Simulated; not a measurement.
# F12Cd2Pt2, a composed functional: a self-consistent calculation at fixed positions

Program: an electronic-structure code (development build), plane waves with its own PAW datasets. The cell is a slab in vacuum. It was generated, and needn't be a real material.

## Input

Lengths are in Å, energies in eV and positions fractional. Keys for the starting density, mixing and convergence are left out.

```yaml
crystal:
  lattice:
    - [5.091659, 0.0, 0.0]
    - [-2.431481, -5.091024, 0.0]
    - [0.0, 0.0, 20.17839]
  atoms:
    - { symbol: F, position: [0.003922, 0.938922, 0.140863] }
    - { symbol: F, position: [0.630305, 0.193875, 0.352946] }
    - { symbol: F, position: [0.597768, 0.033607, 0.197817] }
    - { symbol: F, position: [0.205501, 0.278881, 0.4097] }
    - { symbol: F, position: [0.495109, 0.86226, 0.068993] }
    - { symbol: F, position: [0.136805, 0.109939, 0.288458] }
    - { symbol: F, position: [0.570058, 0.336158, 0.100412] }
    - { symbol: F, position: [0.218039, 0.576097, 0.310348] }
    - { symbol: F, position: [0.994517, 0.249241, 0.038324] }
    - { symbol: F, position: [0.637913, 0.502729, 0.25687] }
    - { symbol: F, position: [0.077004, 0.429295, 0.171595] }
    - { symbol: F, position: [0.694176, 0.676914, 0.388715] }
    - { symbol: Cd, position: [0.47078, 0.510768, 0.014543] }
    - { symbol: Cd, position: [0.111332, 0.762106, 0.229395] }
    - { symbol: Pt, position: [0.78787, 0.135823, 0.122794] }
    - { symbol: Pt, position: [0.435303, 0.396572, 0.333684] }
kpoints:
  mp_grid: { grid: [4, 4, 1], shift: [0.0, 0.5, 0.0] }
magnetization:
  spin_polarized: false
scf:
  occupations: { method: fermi_dirac }
  lower_state_search: "off"
hamiltonian:
  pseudopotentials: { kind: paw }
  xc: { exchange: r2scan, correlation: pbesol }
basis:
  ecutwfc: 500
```

## Result

- Free energy: -51380.6548 eV per cell, -3211.2909 eV per atom (its zero depends on the PAW datasets)
- Energy extrapolated to zero smearing: -51380.4980 eV per cell
- Valence electrons: 160
- k-points at the start of the run: 8
- Spin: not polarised

Electrons near each atom are the smooth valence density's integral over a sphere (radii in Å: F 0.96, Cd 1.40, Pt 1.40). The spheres may overlap, only waves up to 11 Å⁻¹ are summed, and the values aren't ionic charges.

| Atom | Electrons |
|---|---|
| F 1 | 6.78 |
| F 2 | 6.74 |
| F 3 | 6.88 |
| F 4 | 6.71 |
| F 5 | 6.76 |
| F 6 | 6.78 |
| F 7 | 6.77 |
| F 8 | 6.83 |
| F 9 | 6.76 |
| F 10 | 6.85 |
| F 11 | 6.77 |
| F 12 | 6.68 |
| Cd 13 | 18.49 |
| Cd 14 | 18.55 |
| Pt 15 | 17.94 |
| Pt 16 | 18.19 |

Long-wave Fourier components of the smooth valence density, as its integral over the cell times exp(-iG·r), in electrons:

| h k l | d, Å | Re | Im |
|---|---|---|---|
| 0 0 1 | 20.178 | 34.5 | -110 |
| 0 0 2 | 10.089 | -21.2 | -14.1 |
| 0 0 3 | 6.726 | 24.0 | -16.6 |
| 0 1 0 | 5.091 | -19.1 | -18.2 |
| 0 0 4 | 5.045 | -6.07 | -20.8 |
| 0 1 1 | 4.936 | -5.42 | 3.63 |
| 0 1 -1 | 4.936 | 11.8 | -8.08 |
| 1 0 0 | 4.595 | -15.4 | -3.87 |
| 0 1 2 | 4.545 | -6.61 | -36.0 |
| 0 1 -2 | 4.545 | -9.80 | 13.0 |
| 1 -1 0 | 4.513 | 16.6 | 7.36 |
| 1 0 1 | 4.480 | -8.44 | 11.0 |
| 1 0 -1 | 4.480 | 1.64 | 10.7 |
| 1 -1 1 | 4.404 | -12.7 | 15.9 |

This state isn't known to be the ground state.
